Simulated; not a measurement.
# Al2HgS4, a composed functional: a self-consistent calculation at fixed positions

Program: an electronic-structure code (development build), plane waves with its own PAW datasets. The cell is disordered. It was generated, and needn't be a real material.

## Input

Lengths are in Å, energies in eV and positions fractional. Keys for the starting density, mixing and convergence are left out.

```yaml
crystal:
  lattice:
    - [5.804509, -0.723957, -1.002007]
    - [-1.122627, 5.019614, 0.747506]
    - [0.871107, 0.398825, 6.111987]
  atoms:
    - { symbol: Al, position: [0.787508, 0.259453, 0.69452] }
    - { symbol: Hg, position: [0.040921, 0.832122, 0.805374] }
    - { symbol: Al, position: [0.686242, 0.565071, 0.188876] }
    - { symbol: S, position: [0.475115, 0.976794, 0.059013] }
    - { symbol: S, position: [0.140113, 0.537213, 0.339452] }
    - { symbol: S, position: [0.307785, 0.097556, 0.40793] }
    - { symbol: S, position: [0.550079, 0.704405, 0.592982] }
kpoints:
  mp_grid: { grid: [3, 4, 3], shift: [0.0, 0.0, 0.5] }
magnetization:
  spin_polarized: false
scf:
  occupations: { method: fermi_dirac }
  lower_state_search: "off"
hamiltonian:
  pseudopotentials: { kind: paw }
  xc:
    exchange: { pbe: { weight: 1.0, kappa: 0.839, mu: 0.1799 } }
    correlation: pbe
basis:
  ecutwfc: 420
```

## Result

- Free energy: -18386.9106 eV per cell, -2626.7015 eV per atom (its zero depends on the PAW datasets)
- Energy extrapolated to zero smearing: -18386.8463 eV per cell
- Valence electrons: 50
- k-points at the start of the run: 19
- Spin: not polarised

Electrons near each atom are the smooth valence density's integral over a sphere (radii in Å: Al 1.40, Hg 1.40, S 1.32). The spheres may overlap, only waves up to 11 Å⁻¹ are summed, and the values aren't ionic charges.

| Atom | Electrons |
|---|---|
| Al 1 | 1.54 |
| Hg 2 | 18.47 |
| Al 3 | 1.53 |
| S 4 | 5.03 |
| S 5 | 4.96 |
| S 6 | 4.97 |
| S 7 | 4.99 |

Long-wave Fourier components of the smooth valence density, as its integral over the cell times exp(-iG·r), in electrons:

| h k l | d, Å | Re | Im |
|---|---|---|---|
| 0 0 1 | 6.090 | -0.16 | 10.7 |
| 1 0 0 | 5.550 | 8.50 | -8.31 |
| 0 1 0 | 4.790 | 9.06 | 16.7 |
| 1 -1 0 | 4.493 | -0.27 | -14.2 |
| 1 0 1 | 4.157 | 2.43 | 14.2 |
| 0 1 1 | 4.126 | -7.41 | 11.3 |
| 1 0 -1 | 4.049 | 5.75 | -10.8 |
| 1 -1 -1 | 3.885 | -13.5 | -12.5 |
| 0 1 -1 | 3.485 | 17.8 | -3.05 |
| 1 -1 1 | 3.396 | 8.29 | 0.66 |
| 1 1 0 | 3.122 | 3.15 | 6.08 |
| 0 0 2 | 3.045 | -7.40 | 8.08 |
| 1 1 1 | 2.934 | -3.37 | 15.4 |
| 2 -1 0 | 2.882 | -2.06 | -10.6 |

This state isn't known to be the ground state.
